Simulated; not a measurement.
# Sr4Cu4O8, PBE +U: a self-consistent calculation at fixed positions

Program: an electronic-structure code (development build), plane waves with its own PAW datasets. The cell matches entry 2002258 of the Crystallography Open Database, at 0.987 times its volume per atom.

## Input

Lengths are in Å, energies in eV and positions fractional. Keys for the starting density, mixing and convergence are left out.

```yaml
crystal:
  lattice:
    - [3.54986224, 16.25667628, 0.0]
    - [1.77493112, -8.12833814, 0.0]
    - [0.0, 0.0, -3.90435059]
  atoms:
    - { symbol: Sr, position: [0.1657, 0.6686, 0.75] }
    - { symbol: Sr, position: [0.6657, 0.6686, 0.75] }
    - { symbol: Sr, position: [0.3343, 0.3314, 0.25] }
    - { symbol: Sr, position: [0.8343, 0.3314, 0.25] }
    - { symbol: Cu, position: [0.0305, 0.939, 0.75], spin: 1.0 }
    - { symbol: Cu, position: [0.5305, 0.939, 0.75], spin: -1.0 }
    - { symbol: Cu, position: [0.4695, 0.061, 0.25], spin: 1.0 }
    - { symbol: Cu, position: [0.9695, 0.061, 0.25], spin: -1.0 }
    - { symbol: O, position: [0.4725, 0.055, 0.75] }
    - { symbol: O, position: [0.9725, 0.055, 0.75] }
    - { symbol: O, position: [0.0275, 0.945, 0.25] }
    - { symbol: O, position: [0.5275, 0.945, 0.25] }
    - { symbol: O, position: [0.089, 0.822, 0.75] }
    - { symbol: O, position: [0.589, 0.822, 0.75] }
    - { symbol: O, position: [0.411, 0.178, 0.25] }
    - { symbol: O, position: [0.911, 0.178, 0.25] }
kpoints:
  mp_grid: { grid: [3, 5, 5], shift: [0.0, 0.0, 0.5] }
magnetization:
  spin_polarized: true
scf:
  occupations: { method: fermi_dirac }
hamiltonian:
  pseudopotentials: { kind: paw }
  xc: pbe
  hubbard:
    projectors: all-electron-ortho-atomic
    sites: [{ species: Cu, l: d, u_eff: 3.46 }]
total_charge: 1
basis:
  ecutwfc: 420
```

## Result

- Free energy: -45231.1313 eV per cell, -2826.9457 eV per atom (its zero depends on the PAW datasets)
- Energy extrapolated to zero smearing: -45231.1010 eV per cell
- Valence electrons: 163
- k-points at the start of the run: 24
- Spin: collinear, with every site's spin moment under 0.01 μB

Electrons near each atom are the smooth valence density's integral over a sphere (radii in Å: Sr 1.40, Cu 1.40, O 0.95). The spheres may overlap, only waves up to 11 Å⁻¹ are summed, and the values aren't ionic charges.

| Atom | Electrons |
|---|---|
| Sr 1 | 8.10 |
| Sr 2 | 8.10 |
| Sr 3 | 8.10 |
| Sr 4 | 8.10 |
| Cu 5 | 19.24 |
| Cu 6 | 19.24 |
| Cu 7 | 19.24 |
| Cu 8 | 19.24 |
| O 9 | 5.63 |
| O 10 | 5.63 |
| O 11 | 5.63 |
| O 12 | 5.63 |
| O 13 | 5.62 |
| O 14 | 5.62 |
| O 15 | 5.62 |
| O 16 | 5.62 |

Long-wave Fourier components of the smooth valence density, as its integral over the cell times exp(-iG·r), in electrons:

| h k l | d, Å | Re | Im |
|---|---|---|---|
| 2 -1 0 | 8.128 | 37.5 | 0.00 |
| 4 -2 0 | 4.064 | -10.2 | 0.00 |
| 2 -1 1 | 3.519 | 26.9 | 0.00 |
| 2 -1 -1 | 3.519 | -26.9 | 0.00 |
| 0 1 0 | 3.468 | 72.9 | 0.00 |
| 2 0 0 | 3.468 | 72.9 | 0.00 |
| 2 -2 0 | 2.969 | 33.3 | 0.00 |
| 4 -1 0 | 2.969 | 33.3 | 0.00 |
| 4 -2 1 | 2.816 | 37.6 | 0.00 |
| 4 -2 -1 | 2.816 | -37.6 | 0.00 |
| 6 -3 0 | 2.709 | -12.9 | 0.00 |
| 0 1 1 | 2.593 | -42.8 | 0.00 |
| 0 1 -1 | 2.593 | 42.8 | 0.00 |
| 2 0 1 | 2.593 | 42.8 | 0.00 |

This state isn't known to be the ground state.
